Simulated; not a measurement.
# O2Cs2Ti2, r2SCAN: a self-consistent calculation at fixed positions

Program: an electronic-structure code (development build), plane waves with its own PAW datasets. The cell is a known structure type with other elements put in, at an estimated volume. It was generated, and needn't be a real material.

## Input

Lengths are in Å, energies in eV and positions fractional. Keys for the starting density, mixing and convergence are left out.

```yaml
crystal:
  lattice:
    - [-5.09098409, 0.0, 0.0]
    - [0.0, 0.0, 5.9047808]
    - [0.0, 5.12401597, 2.9523909]
  atoms:
    - { symbol: O, position: [0.75, 0.1337, 0.7342] }
    - { symbol: O, position: [0.25, 0.8679, 0.2658] }
    - { symbol: Cs, position: [0.75, 0.6725, 0.655] }
    - { symbol: Cs, position: [0.25, 0.3275, 0.345] }
    - { symbol: Ti, position: [0.0, 0.0062, 0.0] }
    - { symbol: Ti, position: [0.5, 0.0062, 0.0] }
kpoints:
  mp_grid: { grid: [4, 4, 4], shift: [0.5, 0.0, 0.5] }
magnetization:
  spin_polarized: false
scf:
  occupations: { method: methfessel_paxton, width: 0.1891 }
  lower_state_search: "off"
hamiltonian:
  pseudopotentials: { kind: paw }
  xc: r2scan
basis:
  ecutwfc: 500
```

## Result

- Free energy: -17519.3986 eV per cell, -2919.8998 eV per atom (its zero depends on the PAW datasets)
- Energy extrapolated to zero smearing: -17519.4027 eV per cell
- Valence electrons: 54
- k-points at the start of the run: 12
- Spin: not polarised

Electrons near each atom are the smooth valence density's integral over a sphere (radii in Å: O 0.95, Cs 1.40, Ti 1.40). The spheres may overlap, only waves up to 11 Å⁻¹ are summed, and the values aren't ionic charges.

| Atom | Electrons |
|---|---|
| O 1 | 5.78 |
| O 2 | 5.78 |
| Cs 3 | 6.72 |
| Cs 4 | 6.72 |
| Ti 5 | 11.58 |
| Ti 6 | 11.58 |

Long-wave Fourier components of the smooth valence density, as its integral over the cell times exp(-iG·r), in electrons:

| h k l | d, Å | Re | Im |
|---|---|---|---|
| 0 0 1 | 5.124 | 11.9 | 0.00 |
| 0 1 0 | 5.116 | 21.5 | -0.81 |
| 0 1 1 | 5.116 | 21.5 | -0.81 |
| 1 0 1 | 3.611 | -16.5 | 0.00 |
| 1 0 -1 | 3.611 | 16.5 | 0.00 |
| 1 1 1 | 3.609 | -0.16 | 0.03 |
| 1 -1 -1 | 3.609 | 0.16 | 0.03 |
| 1 1 0 | 3.609 | 0.16 | -0.03 |
| 1 -1 0 | 3.609 | -0.16 | -0.03 |
| 0 1 2 | 2.957 | 13.0 | -0.54 |
| 0 1 -1 | 2.957 | 13.0 | -0.54 |
| 0 2 1 | 2.952 | 29.0 | -1.20 |
| 0 0 2 | 2.562 | 3.58 | 0.00 |
| 0 2 0 | 2.558 | 9.70 | -0.99 |

This state isn't known to be the ground state.
